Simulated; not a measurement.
# Ho2Ga4, PBE +U: a self-consistent calculation at fixed positions

Program: an electronic-structure code (development build), plane waves with its own PAW datasets. The cell matches entry 1522686 of the Crystallography Open Database, at 1.030 times its volume per atom.

## Input

Lengths are in Å, energies in eV and positions fractional. Keys for the starting density, mixing and convergence are left out.

```yaml
crystal:
  lattice:
    - [2.11848949, 3.66933489, 0.0]
    - [6.35546846, -3.66933489, 0.0]
    - [0.0, 0.0, 4.07840789]
  atoms:
    - { symbol: Ho, position: [0.0, 0.0, 0.0], spin: 4.0 }
    - { symbol: Ho, position: [0.5, 0.5, 0.0], spin: -4.0 }
    - { symbol: Ga, position: [0.0, 0.3333, 0.5] }
    - { symbol: Ga, position: [0.5, 0.8333, 0.5] }
    - { symbol: Ga, position: [0.49995, 0.16665, 0.5] }
    - { symbol: Ga, position: [0.99995, 0.66665, 0.5] }
kpoints:
  mp_grid: { grid: [4, 3, 5], shift: [0.0, 0.0, 0.5] }
magnetization:
  spin_polarized: true
scf:
  occupations: { method: gaussian, width: 0.2816 }
hamiltonian:
  pseudopotentials: { kind: paw }
  xc: pbe
  hubbard:
    projectors: all-electron-ortho-atomic
    sites: [{ species: Ho, l: f, u_eff: 4.97 }]
basis:
  ecutwfc: 420
```

## Result

- Free energy: -37773.0937 eV per cell, -6295.5156 eV per atom (its zero depends on the PAW datasets)
- Energy extrapolated to zero smearing: -37773.0388 eV per cell
- Valence electrons: 94
- k-points at the start of the run: 31 (the crystal's symmetry wasn't imposed)
- Spin: collinear
- Total spin moment of the cell: about 0.0 μB

Electrons near each atom are the smooth valence density's integral over a sphere (radii in Å: Ho 1.40, Ga 1.40). The spheres may overlap, only waves up to 11 Å⁻¹ are summed, and the values aren't ionic charges. The spin moments are the program's own, from other spheres that don't overlap.

| Atom | Electrons | Spin moment, μB |
|---|---|---|
| Ho 1 | 18.73 | 4.06 |
| Ho 2 | 18.73 | -4.06 |
| Ga 3 | 12.32 | 0.00 |
| Ga 4 | 12.32 | 0.00 |
| Ga 5 | 12.32 | 0.00 |
| Ga 6 | 12.32 | 0.00 |

Long-wave Fourier components of the smooth valence density, as its integral over the cell times exp(-iG·r), in electrons:

| h k l | d, Å | Re | Im |
|---|---|---|---|
| 0 0 1 | 4.078 | -9.97 | 0.00 |
| 1 -1 0 | 3.669 | 10.0 | 0.00 |
| 1 1 0 | 3.669 | 10.0 | -0.01 |
| 0 2 0 | 3.669 | 10.0 | -0.01 |
| 1 -1 1 | 2.728 | 42.0 | 0.00 |
| 1 -1 -1 | 2.728 | 42.0 | 0.00 |
| 1 1 1 | 2.728 | 42.0 | 0.01 |
| 1 1 -1 | 2.728 | 42.0 | 0.01 |
| 0 2 1 | 2.728 | 42.0 | 0.01 |
| 0 2 -1 | 2.728 | 42.0 | 0.01 |
| 2 0 0 | 2.119 | 48.5 | 0.01 |
| 1 -3 0 | 2.119 | 48.5 | -0.01 |
| 1 3 0 | 2.119 | 48.5 | 0.02 |
| 0 0 2 | 2.039 | 47.0 | 0.00 |

This state isn't known to be the ground state. An open f shell has many self-consistent states, and a run often ends in a higher one.
